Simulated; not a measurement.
# La2SnMgO6, PBE: a self-consistent calculation at fixed positions

Program: an electronic-structure code (development build), plane waves with its own PAW datasets. The cell is a known structure type with other elements put in, at an estimated volume. It was generated, and needn't be a real material.

## Input

Lengths are in Å, energies in eV and positions fractional. Keys for the starting density, mixing and convergence are left out.

```yaml
crystal:
  lattice:
    - [2.851663, 1.646406, 4.596978]
    - [-2.851663, 1.646406, 4.596978]
    - [0.0, -3.292813, 4.596978]
  atoms:
    - { symbol: La, position: [0.752, 0.752, 0.752] }
    - { symbol: Sn, position: [0.503, 0.503, 0.503] }
    - { symbol: Mg, position: [0.0, 0.0, 0.0] }
    - { symbol: O, position: [0.69, 0.255, 0.789] }
    - { symbol: O, position: [0.789, 0.69, 0.255] }
    - { symbol: O, position: [0.255, 0.789, 0.69] }
    - { symbol: O, position: [0.208, 0.324, 0.735] }
    - { symbol: O, position: [0.735, 0.208, 0.324] }
    - { symbol: O, position: [0.324, 0.735, 0.208] }
    - { symbol: La, position: [0.248, 0.248, 0.248] }
kpoints:
  mp_grid: { grid: [4, 4, 4], shift: [0.0, 0.0, 0.0] }
magnetization:
  spin_polarized: false
scf:
  occupations: { method: fermi_dirac, width: 0.0346 }
  lower_state_search: "off"
hamiltonian:
  pseudopotentials: { kind: paw }
  xc: pbe
total_charge: -2
basis:
  ecutwfc: 420
```

## Result

- Free energy: -23833.6061 eV per cell, -2383.3606 eV per atom (its zero depends on the PAW datasets)
- Energy extrapolated to zero smearing: -23833.5879 eV per cell
- Valence electrons: 84
- k-points at the start of the run: 14
- Spin: not polarised

Electrons near each atom are the smooth valence density's integral over a sphere (radii in Å: La 1.40, Sn 1.40, Mg 1.40, O 0.95). The spheres may overlap, only waves up to 11 Å⁻¹ are summed, and the values aren't ionic charges.

| Atom | Electrons |
|---|---|
| La 1 | 8.45 |
| Sn 2 | 13.95 |
| Mg 3 | 9.56 |
| O 4 | 5.82 |
| O 5 | 5.82 |
| O 6 | 5.82 |
| O 7 | 5.81 |
| O 8 | 5.81 |
| O 9 | 5.81 |
| La 10 | 8.44 |

Long-wave Fourier components of the smooth valence density, as its integral over the cell times exp(-iG·r), in electrons:

| h k l | d, Å | Re | Im |
|---|---|---|---|
| 0 0 1 | 4.650 | -4.55 | 0.40 |
| 0 1 0 | 4.650 | -4.55 | 0.40 |
| 1 0 0 | 4.650 | -4.55 | 0.40 |
| 1 1 1 | 4.597 | -6.18 | 0.60 |
| 0 1 1 | 4.015 | 15.0 | 0.27 |
| 1 0 1 | 4.015 | 15.0 | 0.27 |
| 1 1 0 | 4.015 | 15.0 | 0.27 |
| 1 -1 0 | 2.852 | 12.6 | 0.77 |
| 0 1 -1 | 2.852 | 12.6 | 0.77 |
| 1 0 -1 | 2.852 | 12.6 | -0.77 |
| 1 1 2 | 2.827 | 14.4 | -0.02 |
| 1 2 1 | 2.827 | 14.4 | -0.02 |
| 2 1 1 | 2.827 | 14.4 | -0.02 |
| 1 1 -1 | 2.431 | 0.83 | -0.52 |

This state isn't known to be the ground state.
